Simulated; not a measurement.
# Y3As3Se4Sc4, PBE: a self-consistent calculation at fixed positions

Program: an electronic-structure code (development build), plane waves with its own PAW datasets. The cell is a stack of two films. It was generated, and needn't be a real material.

## Input

Lengths are in Å, energies in eV and positions fractional. Keys for the starting density, mixing and convergence are left out.

```yaml
crystal:
  lattice:
    - [4.0807, -0.009116, -0.022754]
    - [-2.048245, 3.523638, 0.012485]
    - [-0.132637, 0.007454, 23.742704]
  atoms:
    - { symbol: "Y", position: [0.73804, 0.530083, 0.046917] }
    - { symbol: "Y", position: [0.405251, 0.935548, 0.194489] }
    - { symbol: "Y", position: [0.082662, 0.209388, 0.346924] }
    - { symbol: As, position: [0.090418, 0.212143, 0.117195] }
    - { symbol: As, position: [0.700983, 0.557217, 0.268128] }
    - { symbol: As, position: [0.440915, 0.869164, 0.416742] }
    - { symbol: Se, position: [0.667185, 0.889744, 0.562655] }
    - { symbol: Se, position: [0.969715, 0.541194, 0.694829] }
    - { symbol: Se, position: [0.279618, 0.120932, 0.820781] }
    - { symbol: Se, position: [0.686224, 0.90821, 0.952944] }
    - { symbol: Sc, position: [0.060339, 0.58887, 0.507345] }
    - { symbol: Sc, position: [0.27144, 0.150545, 0.636464] }
    - { symbol: Sc, position: [0.59675, 0.803565, 0.755192] }
    - { symbol: Sc, position: [0.91939, 0.466534, 0.882659] }
kpoints:
  mp_grid: { grid: [5, 5, 1], shift: [0.0, 0.0, 0.0] }
magnetization:
  spin_polarized: false
scf:
  occupations: { method: fermi_dirac }
  lower_state_search: "off"
hamiltonian:
  pseudopotentials: { kind: paw }
  xc: pbe
basis:
  ecutwfc: 420
```

## Result

- Free energy: -56553.4872 eV per cell, -4039.5348 eV per atom (its zero depends on the PAW datasets)
- Energy extrapolated to zero smearing: -56553.3708 eV per cell
- Valence electrons: 186
- k-points at the start of the run: 13
- Spin: not polarised

Electrons near each atom are the smooth valence density's integral over a sphere (radii in Å: Y 1.40, As 1.40, Se 1.40, Sc 1.40). The spheres may overlap, only waves up to 11 Å⁻¹ are summed, and the values aren't ionic charges.

| Atom | Electrons |
|---|---|
| Y 1 | 8.82 |
| Y 2 | 8.84 |
| Y 3 | 8.82 |
| As 4 | 14.23 |
| As 5 | 14.19 |
| As 6 | 14.16 |
| Se 7 | 15.19 |
| Se 8 | 15.25 |
| Se 9 | 15.18 |
| Se 10 | 15.10 |
| Sc 11 | 9.55 |
| Sc 12 | 9.55 |
| Sc 13 | 9.54 |
| Sc 14 | 9.50 |

Long-wave Fourier components of the smooth valence density, as its integral over the cell times exp(-iG·r), in electrons:

| h k l | d, Å | Re | Im |
|---|---|---|---|
| 0 0 1 | 23.742 | -3.31 | 12.4 |
| 0 0 2 | 11.871 | -6.81 | -1.68 |
| 0 0 3 | 7.914 | -2.86 | 1.98 |
| 0 0 4 | 5.935 | -4.30 | -1.39 |
| 0 0 5 | 4.748 | -5.84 | 4.50 |
| 0 0 6 | 3.957 | -9.92 | 0.28 |
| 1 -1 0 | 3.537 | -2.07 | 8.12 |
| 1 0 0 | 3.523 | 0.30 | 9.94 |
| 0 1 0 | 3.519 | 10.9 | 11.2 |
| 1 -1 -1 | 3.503 | 12.2 | 2.49 |
| 1 -1 1 | 3.493 | 20.1 | -12.6 |
| 1 0 -1 | 3.490 | 4.71 | 3.25 |
| 0 1 1 | 3.481 | -4.51 | -12.5 |
| 0 1 -1 | 3.481 | 2.23 | -20.5 |

This state isn't known to be the ground state.
